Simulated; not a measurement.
# Pb4Sb4O8Cl4, a composed functional: a self-consistent calculation at fixed positions

Program: an electronic-structure code (development build), plane waves with its own PAW datasets. The cell is strained, with displaced atoms. It was generated, and needn't be a real material.

## Input

Lengths are in Å, energies in eV and positions fractional. Keys for the starting density, mixing and convergence are left out.

```yaml
crystal:
  lattice:
    - [5.538434, -0.005829, 0.003706]
    - [2.771983, -6.050978, -5.375772]
    - [-2.779191, 6.043634, -5.371225]
  atoms:
    - { symbol: Pb, position: [0.37474, 0.490975, 0.265188] }
    - { symbol: Pb, position: [0.39539, 0.997008, 0.745919] }
    - { symbol: Pb, position: [0.646593, 0.032881, 0.248451] }
    - { symbol: Pb, position: [0.671067, 0.513617, 0.750369] }
    - { symbol: Sb, position: [0.049878, 0.313217, 0.432586] }
    - { symbol: Sb, position: [0.068197, 0.78164, 0.933134] }
    - { symbol: Sb, position: [0.899717, 0.187272, 0.049402] }
    - { symbol: Sb, position: [0.905003, 0.716536, 0.536189] }
    - { symbol: O, position: [0.249598, 0.991783, 0.008398] }
    - { symbol: O, position: [0.210836, 0.482249, 0.512636] }
    - { symbol: O, position: [0.789335, 0.253364, 0.24143] }
    - { symbol: O, position: [0.752551, 0.754372, 0.749137] }
    - { symbol: O, position: [0.75404, 0.98615, 0.968154] }
    - { symbol: O, position: [0.779959, 0.476959, 0.47765] }
    - { symbol: O, position: [0.161793, 0.239156, 0.223211] }
    - { symbol: O, position: [0.268328, 0.747268, 0.742976] }
    - { symbol: Cl, position: [0.721718, 0.640946, 0.083532] }
    - { symbol: Cl, position: [0.733564, 0.123705, 0.622996] }
    - { symbol: Cl, position: [0.254799, 0.911003, 0.400974] }
    - { symbol: Cl, position: [0.228872, 0.356082, 0.895092] }
kpoints:
  mp_grid: { grid: [4, 3, 3], shift: [0.0, 0.5, 0.5] }
magnetization:
  spin_polarized: false
scf:
  occupations: { method: fermi_dirac }
  lower_state_search: "off"
hamiltonian:
  pseudopotentials: { kind: paw }
  xc:
    exchange: { pbe: { weight: 1.0, kappa: 1.281, mu: 0.2203 } }
    correlation: pbesol
basis:
  ecutwfc: 420
```

## Result

- Free energy: -82648.4535 eV per cell, -4132.4227 eV per atom (its zero depends on the PAW datasets)
- Energy extrapolated to zero smearing: -82648.4522 eV per cell
- Valence electrons: 192
- k-points at the start of the run: 19
- Spin: not polarised

Electrons near each atom are the smooth valence density's integral over a sphere (radii in Å: Pb 1.40, Sb 1.40, O 0.95, Cl 1.28). The spheres may overlap, only waves up to 11 Å⁻¹ are summed, and the values aren't ionic charges.

| Atom | Electrons |
|---|---|
| Pb 1 | 11.81 |
| Pb 2 | 11.95 |
| Pb 3 | 11.86 |
| Pb 4 | 11.91 |
| Sb 5 | 14.52 |
| Sb 6 | 13.28 |
| Sb 7 | 14.07 |
| Sb 8 | 12.95 |
| O 9 | 5.63 |
| O 10 | 5.80 |
| O 11 | 5.98 |
| O 12 | 5.79 |
| O 13 | 5.78 |
| O 14 | 5.89 |
| O 15 | 5.92 |
| O 16 | 5.64 |
| Cl 17 | 6.23 |
| Cl 18 | 6.23 |
| Cl 19 | 6.23 |
| Cl 20 | 6.23 |

Long-wave Fourier components of the smooth valence density, as its integral over the cell times exp(-iG·r), in electrons:

| h k l | d, Å | Re | Im |
|---|---|---|---|
| 0 1 0 | 8.037 | 2.11 | -2.47 |
| 0 0 1 | 8.027 | 0.23 | 1.09 |
| 0 1 -1 | 6.044 | 56.4 | -1.44 |
| 0 1 1 | 5.373 | -8.76 | 2.04 |
| 1 1 -1 | 5.039 | 14.4 | 8.43 |
| 1 0 0 | 5.031 | 19.0 | 9.29 |
| 1 0 -1 | 4.926 | -0.12 | 5.21 |
| 1 1 0 | 4.920 | -4.19 | -3.57 |
| 0 2 0 | 4.019 | 1.86 | -1.02 |
| 0 0 2 | 4.013 | 0.16 | 5.72 |
| 1 1 -2 | 3.821 | -1.90 | 5.14 |
| 1 2 -1 | 3.821 | 5.89 | -1.83 |
| 1 -1 0 | 3.816 | -5.56 | 4.41 |
| 1 0 1 | 3.811 | -2.27 | -3.92 |

This state isn't known to be the ground state.
